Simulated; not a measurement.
# Cs3GaF6, a composed functional: a self-consistent calculation at fixed positions

Program: an electronic-structure code (development build), plane waves with its own PAW datasets. The cell matches entry 7713196 of the Crystallography Open Database, at 1.010 times its volume per atom.

## Input

Lengths are in Å, energies in eV and positions fractional. Keys for the starting density, mixing and convergence are left out.

```yaml
crystal:
  lattice:
    - [0.0, 4.739888, 4.739888]
    - [4.739888, 0.0, 4.739888]
    - [4.739888, 4.739888, 0.0]
  atoms:
    - { symbol: Cs, position: [0.75, 0.75, 0.75] }
    - { symbol: Cs, position: [0.25, 0.25, 0.25] }
    - { symbol: Cs, position: [0.0, 0.0, 0.0] }
    - { symbol: Ga, position: [0.5, 0.5, 0.5] }
    - { symbol: F, position: [0.2965, 0.7035, 0.7035] }
    - { symbol: F, position: [0.7035, 0.2965, 0.7035] }
    - { symbol: F, position: [0.7035, 0.2965, 0.2965] }
    - { symbol: F, position: [0.2965, 0.7035, 0.2965] }
    - { symbol: F, position: [0.7035, 0.7035, 0.2965] }
    - { symbol: F, position: [0.2965, 0.2965, 0.7035] }
kpoints:
  mp_grid: { grid: [2, 2, 2], shift: [0, 0, 0] }
magnetization:
  spin_polarized: false
scf:
  occupations: { method: fermi_dirac }
hamiltonian:
  pseudopotentials: { kind: paw }
  xc: { preset: r2scan0, exx: 0.109 }
total_charge: 2
basis:
  ecutwfc: 500
```

## Result

The hybrid ran on the mesh above. Its free energy and density were then corrected to a 4×4×4 mesh, by adding the change that an r2SCAN run showed between the two meshes.

- Free energy: -25719.0172 eV per cell, -2571.9017 eV per atom (its zero depends on the PAW datasets)
- Valence electrons: 80
- k-points at the start of the run: 3
- Spin: not polarised

Electrons near each atom are the smooth valence density's integral over a sphere (radii in Å: Cs 1.40, Ga 1.40, F 0.96). The spheres may overlap, only waves up to 11 Å⁻¹ are summed, and the values aren't ionic charges.

| Atom | Electrons |
|---|---|
| Cs 1 | 6.63 |
| Cs 2 | 6.63 |
| Cs 3 | 6.53 |
| Ga 4 | 12.78 |
| F 5 | 6.60 |
| F 6 | 6.60 |
| F 7 | 6.60 |
| F 8 | 6.60 |
| F 9 | 6.60 |
| F 10 | 6.60 |

Long-wave Fourier components of the smooth valence density, as its integral over the cell times exp(-iG·r), in electrons:

| h k l | d, Å | Re | Im |
|---|---|---|---|
| 0 0 1 | 5.473 | -16.2 | 0.00 |
| 0 1 0 | 5.473 | -16.2 | 0.00 |
| 1 0 0 | 5.473 | -16.2 | 0.00 |
| 1 1 1 | 5.473 | -16.2 | 0.00 |
| 0 1 1 | 4.740 | 19.9 | 0.00 |
| 1 0 1 | 4.740 | 19.9 | 0.00 |
| 1 1 0 | 4.740 | 19.9 | 0.00 |
| 0 1 -1 | 3.352 | 12.6 | 0.00 |
| 1 0 -1 | 3.352 | 12.6 | 0.00 |
| 1 1 2 | 3.352 | 12.6 | 0.00 |
| 1 2 1 | 3.352 | 12.6 | 0.00 |
| 1 -1 0 | 3.352 | 12.6 | 0.00 |
| 2 1 1 | 3.352 | 12.6 | 0.00 |
| 0 1 2 | 2.858 | -3.94 | 0.00 |

This state isn't known to be the ground state.
